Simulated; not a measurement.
# BaC2, r2SCAN: a self-consistent calculation at fixed positions

Program: an electronic-structure code (development build), plane waves with its own PAW datasets. The cell is a known structure type with other elements put in, at an estimated volume. It was generated, and needn't be a real material.

## Input

Lengths are in Å, energies in eV and positions fractional. Keys for the starting density, mixing and convergence are left out.

```yaml
crystal:
  lattice:
    - [0.0, 4.119606, 0.0]
    - [4.119606, 0.0, 0.0]
    - [2.059803, 2.059803, -3.441033]
  atoms:
    - { symbol: Ba, position: [0.0, 0.0, 0.0] }
    - { symbol: C, position: [0.403, 0.403, 0.194] }
    - { symbol: C, position: [0.597, 0.597, 0.806] }
kpoints:
  mp_grid: { grid: [5, 5, 5], shift: [0.0, 0.0, 0.0] }
magnetization:
  spin_polarized: false
scf:
  occupations: { method: fermi_dirac }
  lower_state_search: "off"
hamiltonian:
  pseudopotentials: { kind: paw }
  xc: r2scan
basis:
  ecutwfc: 500
```

## Result

- Free energy: -6467.4459 eV per cell, -2155.8153 eV per atom (its zero depends on the PAW datasets)
- Energy extrapolated to zero smearing: -6467.4454 eV per cell
- Valence electrons: 18
- k-points at the start of the run: 18
- Spin: not polarised

Electrons near each atom are the smooth valence density's integral over a sphere (radii in Å: Ba 1.40, C 1.06). The spheres may overlap, only waves up to 11 Å⁻¹ are summed, and the values aren't ionic charges.

| Atom | Electrons |
|---|---|
| Ba 1 | 7.42 |
| C 2 | 4.07 |
| C 3 | 4.07 |

Long-wave Fourier components of the smooth valence density, as its integral over the cell times exp(-iG·r), in electrons:

| h k l | d, Å | Re | Im |
|---|---|---|---|
| 0 1 0 | 3.535 | -0.06 | 0.00 |
| 0 1 1 | 3.535 | -0.06 | 0.00 |
| 1 0 0 | 3.535 | -0.06 | 0.00 |
| 1 0 1 | 3.535 | -0.06 | 0.00 |
| 0 0 1 | 3.441 | 6.07 | 0.00 |
| 1 1 1 | 2.913 | 8.01 | 0.00 |
| 1 -1 0 | 2.913 | 8.01 | 0.00 |
| 1 1 0 | 2.223 | 2.50 | 0.00 |
| 1 1 2 | 2.223 | 2.50 | 0.00 |
| 1 -1 1 | 2.223 | 2.50 | 0.00 |
| 1 -1 -1 | 2.223 | 2.50 | 0.00 |
| 0 2 1 | 2.060 | 3.73 | 0.00 |
| 2 0 1 | 2.060 | 3.73 | 0.00 |
| 0 1 2 | 2.004 | 1.56 | 0.00 |

This state isn't known to be the ground state.
